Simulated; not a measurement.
# K2S4Fe2, PBE +U with spin-orbit coupling: a self-consistent calculation at fixed positions

Program: an electronic-structure code (development build), plane waves with its own PAW datasets. The cell is a known structure type with other elements put in, at an estimated volume. It was generated, and needn't be a real material.

## Input

Lengths are in Å, energies in eV and positions fractional. Keys for the starting density, mixing and convergence are left out.

```yaml
crystal:
  lattice:
    - [6.922162, 0.0, 0.0]
    - [-1.73054, 2.99739, 0.0]
    - [-1.73054, 0.99913, 8.05071]
  atoms:
    - { symbol: K, position: [0.25, 0.5, 0.5] }
    - { symbol: K, position: [0.75, 0.5, 0.5] }
    - { symbol: S, position: [0.132, 0.736, 0.792] }
    - { symbol: S, position: [0.632, 0.736, 0.792] }
    - { symbol: S, position: [0.368, 0.264, 0.208] }
    - { symbol: S, position: [0.868, 0.264, 0.208] }
    - { symbol: Fe, position: [0.0, 0.0, 0.0], spin: 4, spin_axis: [1.0, 0.0, 0.0] }
    - { symbol: Fe, position: [0.5, 0.0, 0.0], spin: 4, spin_axis: [1.0, 0.0, 0.0] }
kpoints:
  mp_grid: { grid: [3, 6, 3], shift: [0.0, 0.0, 0.0] }
magnetization:
  noncollinear: true
  spin_orbit: true
scf:
  occupations: { method: fermi_dirac }
hamiltonian:
  pseudopotentials: { kind: paw_fr }
  xc: pbe
  hubbard:
    projectors: all-electron-ortho-atomic
    sites: [{ species: Fe, l: d, u_eff: 3.44 }]
basis:
  ecutwfc: 420
```

## Result

- Free energy: -15645.2857 eV per cell, -1955.6607 eV per atom (its zero depends on the PAW datasets)
- Energy extrapolated to zero smearing: -15645.2261 eV per cell
- Valence electrons: 74
- k-points at the start of the run: 54 (the crystal's symmetry wasn't imposed)
- Spin: spinor wavefunctions
- Total spin moment of the cell: about (-0.2, -0.2, -6.7) μB

Electrons near each atom are the smooth valence density's integral over a sphere (radii in Å: K 1.40, S 1.32, Fe 1.40). The spheres may overlap, only waves up to 11 Å⁻¹ are summed, and the values aren't ionic charges. The spin moments are the program's own, under a smooth weight round each atom that overlaps its neighbours', so an atom can show some of a neighbour's spin and they needn't add up to the total.

| Atom | Electrons | Spin moment (x, y, z), μB |
|---|---|---|
| K 1 | 7.91 | 0.00, 0.00, -0.01 |
| K 2 | 7.91 | 0.00, 0.00, -0.01 |
| S 3 | 5.24 | 0.00, 0.00, 0.07 |
| S 4 | 5.24 | 0.00, 0.00, 0.07 |
| S 5 | 5.24 | 0.00, 0.00, 0.07 |
| S 6 | 5.24 | 0.00, 0.00, 0.07 |
| Fe 7 | 14.98 | -0.14, -0.03, -3.29 |
| Fe 8 | 14.98 | -0.07, -0.14, -3.29 |

Eigenvalues of the Hubbard occupation matrices (spin and orbital together):

- Fe 7 3d: 0.03 0.04 0.16 0.20 0.96 0.97 0.98 0.99 1.00 1.00
- Fe 8 3d: 0.03 0.04 0.16 0.20 0.96 0.97 0.98 0.99 1.00 1.00

Long-wave Fourier components of the smooth valence density, as the integral over the cell of the density times exp(-iG·r), in electrons:

| h k l | d, Å | Re | Im |
|---|---|---|---|
| 0 0 1 | 8.051 | 19.7 | 0.00 |
| 0 0 2 | 4.025 | 24.7 | 0.00 |
| 1 -1 0 | 3.384 | 0.02 | 0.00 |
| 1 -1 -1 | 3.384 | -0.02 | 0.00 |
| 0 1 0 | 2.975 | 11.5 | 0.00 |
| 2 0 0 | 2.975 | 11.4 | 0.00 |
| 2 -1 -1 | 2.975 | 11.5 | 0.00 |
| 0 1 1 | 2.909 | 22.2 | 0.00 |
| 2 0 -1 | 2.909 | 22.1 | 0.00 |
| 2 -1 0 | 2.909 | 22.2 | 0.00 |
| 1 -1 1 | 2.909 | 0.09 | 0.00 |
| 1 -1 -2 | 2.909 | -0.09 | 0.00 |
| 0 1 -1 | 2.685 | 38.1 | 0.00 |
| 2 0 1 | 2.685 | 38.1 | 0.00 |

This state isn't known to be the ground state.
